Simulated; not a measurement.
# H8Na2Ga2, PBE: a self-consistent calculation at fixed positions

Program: an electronic-structure code (development build), plane waves with its own PAW datasets. The cell is a slab in vacuum. It was generated, and needn't be a real material.

## Input

Lengths are in Å, energies in eV and positions fractional. Keys for the starting density, mixing and convergence are left out.

```yaml
crystal:
  lattice:
    - [4.802796, 0.0, 0.0]
    - [-0.058729, -7.129898, 0.0]
    - [0.0, 0.0, 14.531796]
  atoms:
    - { symbol: H, position: [0.22911, 0.759571, 0.232904] }
    - { symbol: H, position: [0.860293, 0.252402, 0.102978] }
    - { symbol: H, position: [0.251655, 0.257535, 0.220506] }
    - { symbol: H, position: [0.835888, 0.747368, 0.106102] }
    - { symbol: H, position: [0.765398, 0.589842, 0.264295] }
    - { symbol: H, position: [0.318086, 0.069943, 0.06384] }
    - { symbol: H, position: [0.321009, 0.429414, 0.065291] }
    - { symbol: H, position: [0.761019, 0.935987, 0.266052] }
    - { symbol: Na, position: [0.350011, 0.742875, 0.047761] }
    - { symbol: Na, position: [0.729909, 0.254779, 0.279482] }
    - { symbol: Ga, position: [0.915679, 0.753743, 0.21592] }
    - { symbol: Ga, position: [0.191757, 0.255217, 0.108125] }
kpoints:
  mp_grid: { grid: [4, 3, 1], shift: [0.0, 0.0, 0.0] }
magnetization:
  spin_polarized: false
scf:
  occupations: { method: fermi_dirac }
  lower_state_search: "off"
hamiltonian:
  pseudopotentials: { kind: paw }
  xc: pbe
basis:
  ecutwfc: 420
```

## Result

- Free energy: -10665.9480 eV per cell, -888.8290 eV per atom (its zero depends on the PAW datasets)
- Energy extrapolated to zero smearing: -10665.9480 eV per cell
- Valence electrons: 52
- k-points at the start of the run: 7
- Spin: not polarised

Electrons near each atom are the smooth valence density's integral over a sphere (radii in Å: H 0.66, Na 1.40, Ga 1.40). The spheres may overlap, only waves up to 11 Å⁻¹ are summed, and the values aren't ionic charges.

| Atom | Electrons |
|---|---|
| H 1 | 0.69 |
| H 2 | 0.67 |
| H 3 | 0.66 |
| H 4 | 0.67 |
| H 5 | 0.70 |
| H 6 | 0.68 |
| H 7 | 0.72 |
| H 8 | 0.66 |
| Na 9 | 8.15 |
| Na 10 | 8.14 |
| Ga 11 | 12.54 |
| Ga 12 | 12.54 |

Long-wave Fourier components of the smooth valence density, as the integral over the cell of the density times exp(-iG·r), in electrons:

| h k l | d, Å | Re | Im |
|---|---|---|---|
| 0 0 1 | 14.532 | 23.0 | -37.8 |
| 0 0 2 | 7.266 | -11.4 | -22.2 |
| 0 1 0 | 7.130 | -0.62 | 0.05 |
| 0 1 1 | 6.401 | -1.29 | 1.58 |
| 0 1 -1 | 6.401 | 0.13 | 1.11 |
| 0 1 2 | 5.089 | -0.52 | -0.05 |
| 0 1 -2 | 5.089 | -0.41 | -0.94 |
| 0 0 3 | 4.844 | -3.12 | -0.50 |
| 1 0 0 | 4.803 | 8.55 | -3.45 |
| 1 0 1 | 4.560 | 5.88 | -24.5 |
| 1 0 -1 | 4.560 | -3.72 | -4.71 |
| 0 1 3 | 4.007 | -7.20 | -0.06 |
| 0 1 -3 | 4.007 | 6.76 | -1.41 |
| 1 0 2 | 4.006 | -24.3 | -24.8 |

This state isn't known to be the ground state.
